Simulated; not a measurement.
# V2N2, PBE +U: a self-consistent calculation at fixed positions

Program: an electronic-structure code (development build), plane waves with its own PAW datasets. The cell matches entry 1011318 of the Crystallography Open Database, at 0.922 times its volume per atom.

## Input

Lengths are in Å, energies in eV and positions fractional. Keys for the starting density, mixing and convergence are left out.

```yaml
crystal:
  lattice:
    - [2.082926, 4.165852, 2.082926]
    - [2.082926, 0.0, 2.082926]
    - [-2.082926, 0.0, 2.082926]
  atoms:
    - { symbol: V, position: [0.0, 0.5, 0.5], spin: 0.6 }
    - { symbol: V, position: [0.5, 0.5, 0.0], spin: 0.6 }
    - { symbol: "N", position: [0.0, 0.0, 0.0] }
    - { symbol: "N", position: [0.5, 0.0, 0.5] }
kpoints:
  mp_grid: { grid: [4, 7, 6], shift: [0.0, 0.0, 0.5] }
magnetization:
  spin_polarized: true
scf:
  occupations: { method: cold, width: 0.0111 }
hamiltonian:
  pseudopotentials: { kind: paw }
  xc: pbe
  hubbard:
    projectors: atomic
    sites: [{ species: V, l: d, u_eff: 6.75 }]
    double_counting: amf
basis:
  ecutwfc: 420
```

## Result

- Free energy: -6599.5137 eV per cell, -1649.8784 eV per atom (its zero depends on the PAW datasets)
- Energy extrapolated to zero smearing: -6599.5137 eV per cell
- Valence electrons: 36
- k-points at the start of the run: 84 (the crystal's symmetry wasn't imposed)
- Spin: collinear, with every site's spin moment under 0.01 μB

Electrons near each atom are the smooth valence density's integral over a sphere (radii in Å: V 1.40, N 1.02). The spheres may overlap, only waves up to 11 Å⁻¹ are summed, and the values aren't ionic charges.

| Atom | Electrons |
|---|---|
| V 1 | 12.90 |
| V 2 | 12.90 |
| N 3 | 5.11 |
| N 4 | 5.11 |

Long-wave Fourier components of the smooth valence density, as its integral over the cell times exp(-iG·r), in electrons:

| h k l | d, Å | Re | Im |
|---|---|---|---|
| 0 1 0 | 2.405 | -8.30 | 0.00 |
| 1 0 1 | 2.405 | -8.39 | 0.00 |
| 1 0 -1 | 2.405 | -8.39 | 0.00 |
| 2 1 0 | 2.405 | -8.30 | 0.00 |
| 1 1 -1 | 2.083 | 16.6 | 0.00 |
| 1 1 1 | 2.083 | 16.6 | 0.00 |
| 2 0 0 | 2.083 | 16.5 | 0.00 |
| 0 1 1 | 1.863 | 0.17 | 0.00 |
| 0 1 -1 | 1.863 | -0.17 | 0.00 |
| 2 1 1 | 1.863 | -0.18 | 0.00 |
| 2 1 -1 | 1.863 | 0.18 | 0.00 |
| 2 0 1 | 1.701 | 0.19 | 0.00 |
| 2 0 -1 | 1.701 | -0.19 | 0.00 |
| 0 0 2 | 1.473 | 9.43 | 0.00 |

This state isn't known to be the ground state.
